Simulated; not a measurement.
# Lu4Sn4Rh4, PBEsol: a self-consistent calculation at fixed positions

Program: an electronic-structure code (development build), plane waves with its own PAW datasets. The cell is a known structure type with other elements put in, at an estimated volume. It was generated, and needn't be a real material.

## Input

Lengths are in Å, energies in eV and positions fractional. Keys for the starting density, mixing and convergence are left out.

```yaml
crystal:
  lattice:
    - [6.895358, 0.0, 0.0]
    - [0.0, 4.126626, 0.0]
    - [0.0, 0.0, 8.472609]
  atoms:
    - { symbol: Lu, position: [0.03837, 0.25, 0.82488] }
    - { symbol: Lu, position: [0.46163, 0.75, 0.32488] }
    - { symbol: Lu, position: [0.53837, 0.25, 0.67512] }
    - { symbol: Lu, position: [0.96163, 0.75, 0.17512] }
    - { symbol: Sn, position: [0.14215, 0.25, 0.44103] }
    - { symbol: Sn, position: [0.35785, 0.75, 0.94103] }
    - { symbol: Sn, position: [0.64215, 0.25, 0.05897] }
    - { symbol: Sn, position: [0.85785, 0.75, 0.55897] }
    - { symbol: Rh, position: [0.74589, 0.25, 0.36541] }
    - { symbol: Rh, position: [0.75411, 0.75, 0.86541] }
    - { symbol: Rh, position: [0.24589, 0.25, 0.13459] }
    - { symbol: Rh, position: [0.25411, 0.75, 0.63459] }
kpoints:
  mp_grid: { grid: [3, 4, 2], shift: [0.5, 0.0, 0.0] }
magnetization:
  spin_polarized: false
scf:
  occupations: { method: gaussian, width: 0.0804 }
  lower_state_search: "off"
hamiltonian:
  pseudopotentials: { kind: paw }
  xc: pbesol
basis:
  ecutwfc: 420
```

## Result

- Free energy: -107609.8216 eV per cell, -8967.4851 eV per atom (its zero depends on the PAW datasets)
- Energy extrapolated to zero smearing: -107609.8165 eV per cell
- Valence electrons: 224
- k-points at the start of the run: 12
- Spin: not polarised

Electrons near each atom are the smooth valence density's integral over a sphere (radii in Å: Lu 1.40, Sn 1.40, Rh 1.40). The spheres may overlap, only waves up to 11 Å⁻¹ are summed, and the values aren't ionic charges.

| Atom | Electrons |
|---|---|
| Lu 1 | 22.92 |
| Lu 2 | 22.92 |
| Lu 3 | 22.92 |
| Lu 4 | 22.92 |
| Sn 5 | 12.46 |
| Sn 6 | 12.46 |
| Sn 7 | 12.46 |
| Sn 8 | 12.46 |
| Rh 9 | 16.40 |
| Rh 10 | 16.40 |
| Rh 11 | 16.40 |
| Rh 12 | 16.40 |

Long-wave Fourier components of the smooth valence density, as its integral over the cell times exp(-iG·r), in electrons:

| h k l | d, Å | Re | Im |
|---|---|---|---|
| 1 0 1 | 5.348 | 12.4 | 0.00 |
| 1 0 -1 | 5.348 | 12.4 | 0.00 |
| 0 0 2 | 4.236 | -23.5 | 0.00 |
| 0 1 1 | 3.710 | 16.9 | 0.00 |
| 0 1 -1 | 3.710 | -16.9 | 0.00 |
| 1 0 2 | 3.610 | -14.5 | 0.00 |
| 1 0 -2 | 3.610 | 14.5 | 0.00 |
| 2 0 0 | 3.448 | 9.83 | 0.00 |
| 1 1 1 | 3.267 | -12.8 | 0.00 |
| 1 1 -1 | 3.267 | -12.8 | 0.00 |
| 1 -1 1 | 3.267 | 12.8 | 0.00 |
| 1 -1 -1 | 3.267 | 12.8 | 0.00 |
| 2 0 1 | 3.193 | 15.5 | 0.00 |
| 2 0 -1 | 3.193 | -15.5 | 0.00 |

This state isn't known to be the ground state.
